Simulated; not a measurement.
# BiN2Ru2, r2SCAN +U: a self-consistent calculation at fixed positions

Program: an electronic-structure code (development build), plane waves with its own PAW datasets. The cell is a slab in vacuum. It was generated, and needn't be a real material.

## Input

Lengths are in Å, energies in eV and positions fractional. Keys for the starting density, mixing and convergence are left out.

```yaml
crystal:
  lattice:
    - [6.605294, 0.0, 0.0]
    - [0.931742, 3.476615, 0.0]
    - [0.0, 0.0, 19.49557583]
  atoms:
    - { symbol: Bi, position: [0.136357, 0.926477, 0.56400365] }
    - { symbol: "N", position: [0.5968, 0.198597, 0.52266347] }
    - { symbol: "N", position: [0.524233, 0.766298, 0.43599636] }
    - { symbol: Ru, position: [0.348194, 0.338486, 0.45329833] }
    - { symbol: Ru, position: [0.773894, 0.670086, 0.50749592] }
kpoints:
  mp_grid: { grid: [3, 5, 1], shift: [0.5, 0.0, 0.0] }
magnetization:
  spin_polarized: false
scf:
  occupations: { method: fermi_dirac }
  lower_state_search: "off"
hamiltonian:
  pseudopotentials: { kind: paw }
  xc: r2scan
  hubbard:
    projectors: all-electron-ortho-atomic
    sites: [{ species: Ru, l: d, u_eff: 1.72 }]
efield:
  axis: 3
  dipole_correction: true
basis:
  ecutwfc: 500
```

## Result

- Free energy: -24951.1620 eV per cell, -4990.2324 eV per atom (its zero depends on the PAW datasets)
- Energy extrapolated to zero smearing: -24951.0800 eV per cell
- Valence electrons: 57
- k-points at the start of the run: 8
- Spin: not polarised

Electrons near each atom are the smooth valence density's integral over a sphere (radii in Å: Bi 1.40, N 1.02, Ru 1.40). The spheres may overlap, only waves up to 11 Å⁻¹ are summed, and the values aren't ionic charges.

| Atom | Electrons |
|---|---|
| Bi 1 | 12.71 |
| N 2 | 4.61 |
| N 3 | 4.56 |
| Ru 4 | 14.91 |
| Ru 5 | 14.93 |

Eigenvalues of the Hubbard occupation matrices (for one spin):

- Ru 4 4d: 0.46 0.57 0.76 0.82 0.86
- Ru 5 4d: 0.47 0.54 0.70 0.86 0.89

Long-wave Fourier components of the smooth valence density, as its integral over the cell times exp(-iG·r), in electrons:

| h k l | d, Å | Re | Im |
|---|---|---|---|
| 0 0 1 | 19.496 | -53.9 | 0.70 |
| 0 0 2 | 9.748 | 45.3 | -0.98 |
| 0 0 3 | 6.498 | -33.4 | 0.67 |
| 1 0 0 | 6.380 | -6.12 | -3.72 |
| 1 0 1 | 6.064 | 5.70 | 9.39 |
| 1 0 -1 | 6.064 | 6.27 | -4.33 |
| 1 0 2 | 5.338 | -4.57 | -11.5 |
| 1 0 -2 | 5.338 | -6.52 | 12.9 |
| 0 0 4 | 4.874 | 20.8 | 0.04 |
| 1 0 3 | 4.553 | 2.50 | 9.97 |
| 1 0 -3 | 4.553 | 7.00 | -20.1 |
| 0 0 5 | 3.899 | -9.62 | -0.79 |
| 1 0 4 | 3.873 | 0.39 | -5.58 |
| 1 0 -4 | 3.873 | -7.59 | 24.6 |

This state isn't known to be the ground state.
